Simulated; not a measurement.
# Mg3N3B, PBEsol: a self-consistent calculation at fixed positions

Program: an electronic-structure code (development build), plane waves with its own PAW datasets. The cell is a slab in vacuum. It was generated, and needn't be a real material.

## Input

Lengths are in Å, energies in eV and positions fractional. Keys for the starting density, mixing and convergence are left out.

```yaml
crystal:
  lattice:
    - [8.539964, 0.0, 0.0]
    - [0.170132, 3.072389, 0.0]
    - [0.0, 0.0, 17.21593864]
  atoms:
    - { symbol: Mg, position: [0.899882, 0.030404, 0.56214086] }
    - { symbol: Mg, position: [0.190251, 0.565632, 0.52235181] }
    - { symbol: Mg, position: [0.710336, 0.530153, 0.43785914] }
    - { symbol: "N", position: [0.951995, 0.481, 0.4862994] }
    - { symbol: "N", position: [0.310431, 0.000694, 0.4543568] }
    - { symbol: "N", position: [0.614311, 0.058763, 0.51307532] }
    - { symbol: B, position: [0.453679, 0.005977, 0.48580435] }
kpoints:
  mp_grid: { grid: [2, 6, 1], shift: [0.0, 0.0, 0.0] }
magnetization:
  spin_polarized: false
scf:
  occupations: { method: fermi_dirac }
hamiltonian:
  pseudopotentials: { kind: paw }
  xc: pbesol
basis:
  ecutwfc: 420
efield:
  axis: 3
  dipole_correction: true
  amplitude: 0.254
```

## Result

- Free energy: -7023.2917 eV per cell, -1003.3274 eV per atom (its zero depends on the PAW datasets)
- Energy extrapolated to zero smearing: -7023.2537 eV per cell
- Valence electrons: 48
- k-points at the start of the run: 8
- Spin: not polarised

Electrons near each atom are the smooth valence density's integral over a sphere (radii in Å: Mg 1.40, N 1.02, B 1.15). The spheres may overlap, only waves up to 11 Å⁻¹ are summed, and the values aren't ionic charges.

| Atom | Electrons |
|---|---|
| Mg 1 | 9.23 |
| Mg 2 | 9.13 |
| Mg 3 | 9.08 |
| N 4 | 4.64 |
| N 5 | 4.98 |
| N 6 | 4.86 |
| B 7 | 3.99 |

Long-wave Fourier components of the smooth valence density, as its integral over the cell times exp(-iG·r), in electrons:

| h k l | d, Å | Re | Im |
|---|---|---|---|
| 0 0 1 | 17.216 | -45.5 | -0.40 |
| 0 0 2 | 8.608 | 38.8 | 0.69 |
| 1 0 0 | 8.527 | 5.36 | 5.06 |
| 1 0 1 | 7.641 | -4.10 | -0.20 |
| 1 0 -1 | 7.641 | -5.85 | -8.34 |
| 1 0 2 | 6.058 | 2.31 | -5.18 |
| 1 0 -2 | 6.058 | 5.58 | 9.40 |
| 0 0 3 | 5.739 | -29.3 | -0.72 |
| 1 0 3 | 4.761 | -0.32 | 10.0 |
| 1 0 -3 | 4.761 | -4.80 | -8.20 |
| 0 0 4 | 4.304 | 19.0 | 0.39 |
| 2 0 0 | 4.263 | -7.69 | 0.45 |
| 2 0 1 | 4.138 | 5.21 | 3.23 |
| 2 0 -1 | 4.138 | 9.19 | -3.41 |

This state isn't known to be the ground state.
